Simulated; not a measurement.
# Rb2F6Ge, a composed functional: a self-consistent calculation at fixed positions

Program: an electronic-structure code (development build), plane waves with its own PAW datasets. The cell matches entry 4124692 of the Crystallography Open Database, at 1.013 times its volume per atom.

## Input

Lengths are in Å, energies in eV and positions fractional. Keys for the starting density, mixing and convergence are left out.

```yaml
crystal:
  lattice:
    - [5.8452647, 0.0, 0.0]
    - [-2.92263235, 5.06214988, 0.0]
    - [0.0, 0.0, 4.81079345]
  atoms:
    - { symbol: Rb, position: [0.3333, 0.6667, 0.695] }
    - { symbol: Rb, position: [0.6667, 0.3333, 0.305] }
    - { symbol: F, position: [0.144, 0.856, 0.213] }
    - { symbol: F, position: [0.144, 0.288, 0.213] }
    - { symbol: F, position: [0.712, 0.856, 0.213] }
    - { symbol: F, position: [0.856, 0.144, 0.787] }
    - { symbol: F, position: [0.288, 0.144, 0.787] }
    - { symbol: F, position: [0.856, 0.712, 0.787] }
    - { symbol: Ge, position: [0.0, 0.0, 0.0] }
kpoints:
  mp_grid: { grid: [4, 4, 4], shift: [0.0, 0.0, 0.5] }
magnetization:
  spin_polarized: false
scf:
  occupations: { method: fermi_dirac }
  lower_state_search: "off"
hamiltonian:
  pseudopotentials: { kind: paw }
  xc: { exchange: { slater: 0.27, rpw86: 0.73 }, correlation: pbe }
basis:
  ecutwfc: 420
```

## Result

- Free energy: -15649.4365 eV per cell, -1738.8263 eV per atom (its zero depends on the PAW datasets)
- Energy extrapolated to zero smearing: -15649.4365 eV per cell
- Valence electrons: 74
- k-points at the start of the run: 20
- Spin: not polarised

Electrons near each atom are the smooth valence density's integral over a sphere (radii in Å: Rb 1.40, F 0.96, Ge 1.40). The spheres may overlap, only waves up to 11 Å⁻¹ are summed, and the values aren't ionic charges.

| Atom | Electrons |
|---|---|
| Rb 1 | 7.46 |
| Rb 2 | 7.46 |
| F 3 | 6.75 |
| F 4 | 6.75 |
| F 5 | 6.75 |
| F 6 | 6.75 |
| F 7 | 6.75 |
| F 8 | 6.75 |
| Ge 9 | 15.67 |

Long-wave Fourier components of the smooth valence density, as its integral over the cell times exp(-iG·r), in electrons:

| h k l | d, Å | Re | Im |
|---|---|---|---|
| 0 1 0 | 5.062 | 18.1 | 0.00 |
| 1 0 0 | 5.062 | 18.1 | 0.00 |
| 1 -1 0 | 5.062 | 18.1 | 0.00 |
| 0 0 1 | 4.811 | 16.0 | 0.00 |
| 0 1 1 | 3.487 | 13.3 | 0.00 |
| 0 1 -1 | 3.487 | 15.6 | 0.00 |
| 1 0 1 | 3.487 | 15.6 | 0.00 |
| 1 0 -1 | 3.487 | 13.3 | 0.00 |
| 1 -1 1 | 3.487 | 13.3 | 0.00 |
| 1 -1 -1 | 3.487 | 15.6 | 0.00 |
| 1 1 0 | 2.923 | 8.42 | 0.00 |
| 1 -2 0 | 2.923 | 8.42 | 0.00 |
| 2 -1 0 | 2.923 | 8.42 | 0.00 |
| 0 2 0 | 2.531 | -8.10 | 0.00 |

This state isn't known to be the ground state.
